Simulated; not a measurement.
# In5AgSe8, r2SCAN: a self-consistent calculation at fixed positions

Program: an electronic-structure code (development build), plane waves with its own PAW datasets. The cell matches entry 1509418 of the Crystallography Open Database, at 1.038 times its volume per atom.

## Input

Lengths are in Å, energies in eV and positions fractional. Keys for the starting density, mixing and convergence are left out.

```yaml
crystal:
  lattice:
    - [5.866763, 0.0, 0.0]
    - [0.0, 5.866763, 0.0]
    - [0.0, 0.0, 11.769476]
  atoms:
    - { symbol: In, position: [0.0, 0.5, 0.25013] }
    - { symbol: In, position: [0.5, 0.0, 0.74987] }
    - { symbol: In, position: [0.0, 0.5, 0.74987] }
    - { symbol: In, position: [0.5, 0.0, 0.25013] }
    - { symbol: Ag, position: [0.0, 0.0, 0.5] }
    - { symbol: In, position: [0.5, 0.5, 0.0] }
    - { symbol: Se, position: [0.22834, 0.22834, 0.11225] }
    - { symbol: Se, position: [0.22834, 0.77166, 0.88775] }
    - { symbol: Se, position: [0.77166, 0.77166, 0.11225] }
    - { symbol: Se, position: [0.77166, 0.22834, 0.88775] }
    - { symbol: Se, position: [0.72177, 0.72177, 0.61414] }
    - { symbol: Se, position: [0.72177, 0.27823, 0.38586] }
    - { symbol: Se, position: [0.27823, 0.27823, 0.61414] }
    - { symbol: Se, position: [0.27823, 0.72177, 0.38586] }
kpoints:
  mp_grid: { grid: [3, 3, 2], shift: [0.5, 0.5, 0.5] }
magnetization:
  spin_polarized: false
scf:
  occupations: { method: gaussian, width: 0.0899 }
  lower_state_search: "off"
hamiltonian:
  pseudopotentials: { kind: paw }
  xc: r2scan
basis:
  ecutwfc: 500
```

## Result

- Free energy: -79496.9436 eV per cell, -5678.3531 eV per atom (its zero depends on the PAW datasets)
- Energy extrapolated to zero smearing: -79496.9436 eV per cell
- Valence electrons: 212
- k-points at the start of the run: 3
- Spin: not polarised

Electrons near each atom are the smooth valence density's integral over a sphere (radii in Å: In 1.40, Ag 1.40, Se 1.40). The spheres may overlap, only waves up to 11 Å⁻¹ are summed, and the values aren't ionic charges.

| Atom | Electrons |
|---|---|
| In 1 | 11.43 |
| In 2 | 11.43 |
| In 3 | 11.43 |
| In 4 | 11.43 |
| Ag 5 | 18.06 |
| In 6 | 11.47 |
| Se 7 | 15.08 |
| Se 8 | 15.08 |
| Se 9 | 15.08 |
| Se 10 | 15.08 |
| Se 11 | 15.02 |
| Se 12 | 15.02 |
| Se 13 | 15.02 |
| Se 14 | 15.02 |

Long-wave Fourier components of the smooth valence density, as its integral over the cell times exp(-iG·r), in electrons:

| h k l | d, Å | Re | Im |
|---|---|---|---|
| 0 0 1 | 11.770 | -5.76 | 0.00 |
| 0 0 2 | 5.885 | 1.15 | 0.00 |
| 0 1 0 | 5.867 | 3.67 | 0.00 |
| 1 0 0 | 5.867 | 3.67 | 0.00 |
| 0 1 1 | 5.251 | -13.7 | 0.00 |
| 0 1 -1 | 5.251 | -13.7 | 0.00 |
| 1 0 1 | 5.251 | -13.7 | 0.00 |
| 1 0 -1 | 5.251 | -13.7 | 0.00 |
| 0 1 2 | 4.155 | 5.80 | 0.00 |
| 0 1 -2 | 4.155 | 5.80 | 0.00 |
| 1 0 2 | 4.155 | 5.80 | 0.00 |
| 1 0 -2 | 4.155 | 5.80 | 0.00 |
| 1 1 0 | 4.148 | -10.1 | 0.00 |
| 1 -1 0 | 4.148 | -10.1 | 0.00 |

This state isn't known to be the ground state.
